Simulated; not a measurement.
# SnTl2As2S6, BLYP: a self-consistent calculation at fixed positions

Program: an electronic-structure code (development build), plane waves with its own PAW datasets. The cell is a slab in vacuum. It was generated, and needn't be a real material.

## Input

Lengths are in Å, energies in eV and positions fractional. Keys for the starting density, mixing and convergence are left out.

```yaml
crystal:
  lattice:
    - [9.954309, 0.0, 0.0]
    - [3.019782, -9.413434, 0.0]
    - [0.0, 0.0, 14.694889]
  atoms:
    - { symbol: Sn, position: [0.80087, 0.773499, 0.090537] }
    - { symbol: Tl, position: [0.282269, 0.613141, 0.014078] }
    - { symbol: Tl, position: [0.302044, 0.991745, 0.172958] }
    - { symbol: As, position: [0.101565, 0.416969, 0.12406] }
    - { symbol: As, position: [0.516772, 0.143657, 0.087976] }
    - { symbol: S, position: [0.093926, 0.225652, 0.05811] }
    - { symbol: S, position: [0.544593, 0.767219, 0.037354] }
    - { symbol: S, position: [0.875408, 0.519163, 0.133584] }
    - { symbol: S, position: [0.525486, 0.362251, 0.142543] }
    - { symbol: S, position: [0.016973, 0.812179, 0.167772] }
    - { symbol: S, position: [0.717238, 0.069768, 0.080953] }
kpoints:
  mp_grid: { grid: [2, 2, 1], shift: [0.0, 0.5, 0.0] }
magnetization:
  spin_polarized: false
scf:
  occupations: { method: fermi_dirac }
  lower_state_search: "off"
hamiltonian:
  pseudopotentials: { kind: paw }
  xc: blyp
basis:
  ecutwfc: 420
```

## Result

- Free energy: -44156.7043 eV per cell, -4014.2458 eV per atom (its zero depends on the PAW datasets)
- Energy extrapolated to zero smearing: -44156.6416 eV per cell
- Valence electrons: 106
- k-points at the start of the run: 2
- Spin: not polarised

Electrons near each atom are the smooth valence density's integral over a sphere (radii in Å: Sn 1.40, Tl 1.40, As 1.40, S 1.32). The spheres may overlap, only waves up to 11 Å⁻¹ are summed, and the values aren't ionic charges.

| Atom | Electrons |
|---|---|
| Sn 1 | 12.08 |
| Tl 2 | 11.07 |
| Tl 3 | 11.10 |
| As 4 | 14.11 |
| As 5 | 14.38 |
| S 6 | 5.24 |
| S 7 | 5.04 |
| S 8 | 5.33 |
| S 9 | 5.08 |
| S 10 | 5.06 |
| S 11 | 5.59 |

Long-wave Fourier components of the smooth valence density, as its integral over the cell times exp(-iG·r), in electrons:

| h k l | d, Å | Re | Im |
|---|---|---|---|
| 0 0 1 | 14.695 | 79.2 | -57.8 |
| 1 0 0 | 9.479 | -2.80 | -9.37 |
| 0 1 0 | 9.413 | 0.69 | 2.25 |
| 1 1 0 | 8.014 | -26.9 | 15.2 |
| 1 0 1 | 7.965 | -9.10 | -7.39 |
| 1 0 -1 | 7.965 | -0.14 | -2.35 |
| 0 1 1 | 7.926 | -4.95 | -1.63 |
| 0 1 -1 | 7.926 | 0.66 | 6.85 |
| 0 0 2 | 7.347 | 23.2 | -74.1 |
| 1 1 1 | 7.036 | -14.3 | 34.0 |
| 1 1 -1 | 7.036 | -24.9 | -4.69 |
| 1 -1 0 | 5.846 | -9.82 | -0.38 |
| 1 0 2 | 5.807 | -8.27 | 0.40 |
| 1 0 -2 | 5.807 | -7.77 | 3.70 |

This state isn't known to be the ground state.
